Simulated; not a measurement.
# Li3Ag3Mg3, r2SCAN: a self-consistent calculation at fixed positions

Program: an electronic-structure code (development build), plane waves with its own PAW datasets. The cell is a known structure type with other elements put in, at an estimated volume. It was generated, and needn't be a real material.

## Input

Lengths are in Å, energies in eV and positions fractional. Keys for the starting density, mixing and convergence are left out.

```yaml
crystal:
  lattice:
    - [3.472437, 6.014437, 0.0]
    - [-3.472437, 6.014437, 0.0]
    - [0.0, 0.0, 3.751193]
  atoms:
    - { symbol: Li, position: [0.595, 0.405, 0.5] }
    - { symbol: Li, position: [0.405, 0.0, 0.5] }
    - { symbol: Li, position: [0.0, 0.595, 0.5] }
    - { symbol: Ag, position: [0.3333, 0.3334, 0.0] }
    - { symbol: Ag, position: [0.6667, 0.6666, 0.0] }
    - { symbol: Ag, position: [0.0, 0.0, 0.5] }
    - { symbol: Mg, position: [0.25, 0.75, 0.0] }
    - { symbol: Mg, position: [0.75, 0.0, 0.0] }
    - { symbol: Mg, position: [0.0, 0.25, 0.0] }
kpoints:
  mp_grid: { grid: [3, 3, 5], shift: [0.0, 0.0, 0.5] }
magnetization:
  spin_polarized: false
scf:
  occupations: { method: fermi_dirac }
  lower_state_search: "off"
hamiltonian:
  pseudopotentials: { kind: paw }
  xc: r2scan
basis:
  ecutwfc: 500
```

## Result

- Free energy: -29206.6573 eV per cell, -3245.1841 eV per atom (its zero depends on the PAW datasets)
- Energy extrapolated to zero smearing: -29206.6039 eV per cell
- Valence electrons: 96
- k-points at the start of the run: 12
- Spin: not polarised

Electrons near each atom are the smooth valence density's integral over a sphere (radii in Å: Li 1.40, Ag 1.40, Mg 1.40). The spheres may overlap, only waves up to 11 Å⁻¹ are summed, and the values aren't ionic charges.

| Atom | Electrons |
|---|---|
| Li 1 | 2.70 |
| Li 2 | 2.70 |
| Li 3 | 2.70 |
| Ag 4 | 18.15 |
| Ag 5 | 18.15 |
| Ag 6 | 18.43 |
| Mg 7 | 9.15 |
| Mg 8 | 9.15 |
| Mg 9 | 9.15 |

Long-wave Fourier components of the smooth valence density, as its integral over the cell times exp(-iG·r), in electrons:

| h k l | d, Å | Re | Im |
|---|---|---|---|
| 0 1 0 | 6.014 | 7.25 | 0.00 |
| 1 0 0 | 6.014 | 7.27 | 0.00 |
| 1 1 0 | 6.014 | 7.27 | 0.00 |
| 0 0 1 | 3.751 | 31.5 | 0.00 |
| 1 2 0 | 3.472 | 31.6 | 10.9 |
| 1 -1 0 | 3.472 | 31.6 | 10.9 |
| 2 1 0 | 3.472 | 31.6 | -10.9 |
| 0 1 1 | 3.183 | -17.8 | 0.00 |
| 0 1 -1 | 3.183 | -17.8 | 0.00 |
| 1 0 1 | 3.183 | -17.8 | 0.00 |
| 1 0 -1 | 3.183 | -17.8 | 0.00 |
| 1 1 1 | 3.183 | -17.8 | 0.00 |
| 1 1 -1 | 3.183 | -17.8 | 0.00 |
| 0 2 0 | 3.007 | -3.86 | 0.00 |

This state isn't known to be the ground state.
